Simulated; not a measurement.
# Cr4As2, PBEsol: a self-consistent calculation at fixed positions

Program: an electronic-structure code (development build), plane waves with its own PAW datasets. The cell is disordered. It was generated, and needn't be a real material.

## Input

Lengths are in Å, energies in eV and positions fractional. Keys for the starting density, mixing and convergence are left out.

```yaml
crystal:
  lattice:
    - [4.332179, 0.230719, -0.419325]
    - [0.0353, 4.101708, -0.164939]
    - [0.890746, 0.564254, 4.992472]
  atoms:
    - { symbol: Cr, position: [0.118136, 0.523451, 0.725206] }
    - { symbol: Cr, position: [0.589779, 0.805401, 0.824046] }
    - { symbol: Cr, position: [0.589728, 0.280375, 0.122389] }
    - { symbol: Cr, position: [0.954292, 0.063954, 0.474093] }
    - { symbol: As, position: [0.451362, 0.768502, 0.363602] }
    - { symbol: As, position: [0.106469, 0.028522, 0.014968] }
kpoints:
  mp_grid: { grid: [4, 5, 4], shift: [0.0, 0.0, 0.0] }
magnetization:
  spin_polarized: false
scf:
  occupations: { method: fermi_dirac }
  lower_state_search: "off"
hamiltonian:
  pseudopotentials: { kind: paw }
  xc: pbesol
basis:
  ecutwfc: 420
```

## Result

- Free energy: -23019.7103 eV per cell, -3836.6184 eV per atom (its zero depends on the PAW datasets)
- Energy extrapolated to zero smearing: -23019.5771 eV per cell
- Valence electrons: 86
- k-points at the start of the run: 42
- Spin: not polarised

Electrons near each atom are the smooth valence density's integral over a sphere (radii in Å: Cr 1.40, As 1.40). The spheres may overlap, only waves up to 11 Å⁻¹ are summed, and the values aren't ionic charges.

| Atom | Electrons |
|---|---|
| Cr 1 | 13.59 |
| Cr 2 | 13.69 |
| Cr 3 | 13.66 |
| Cr 4 | 13.59 |
| As 5 | 14.49 |
| As 6 | 14.58 |

Long-wave Fourier components of the smooth valence density, as the integral over the cell of the density times exp(-iG·r), in electrons:

| h k l | d, Å | Re | Im |
|---|---|---|---|
| 0 0 1 | 5.072 | 4.66 | 1.42 |
| 1 0 0 | 4.335 | -1.97 | -3.43 |
| 0 1 0 | 4.087 | 13.9 | 6.51 |
| 1 0 1 | 3.436 | -2.51 | 11.2 |
| 0 1 1 | 3.293 | -7.21 | -16.9 |
| 1 0 -1 | 3.171 | -8.29 | -10.6 |
| 0 1 -1 | 3.083 | 11.2 | 0.72 |
| 1 1 0 | 3.066 | 11.2 | -10.2 |
| 1 -1 0 | 2.889 | 2.74 | 15.6 |
| 1 1 1 | 2.759 | -6.82 | -18.2 |
| 0 0 2 | 2.536 | 2.73 | 5.63 |
| 1 -1 1 | 2.517 | -6.93 | -19.2 |
| 1 1 -1 | 2.507 | 3.52 | 18.9 |
| 1 -1 -1 | 2.504 | 13.9 | -15.0 |

This state isn't known to be the ground state. Spin polarisation was switched off, and a magnetic state may lie much lower.
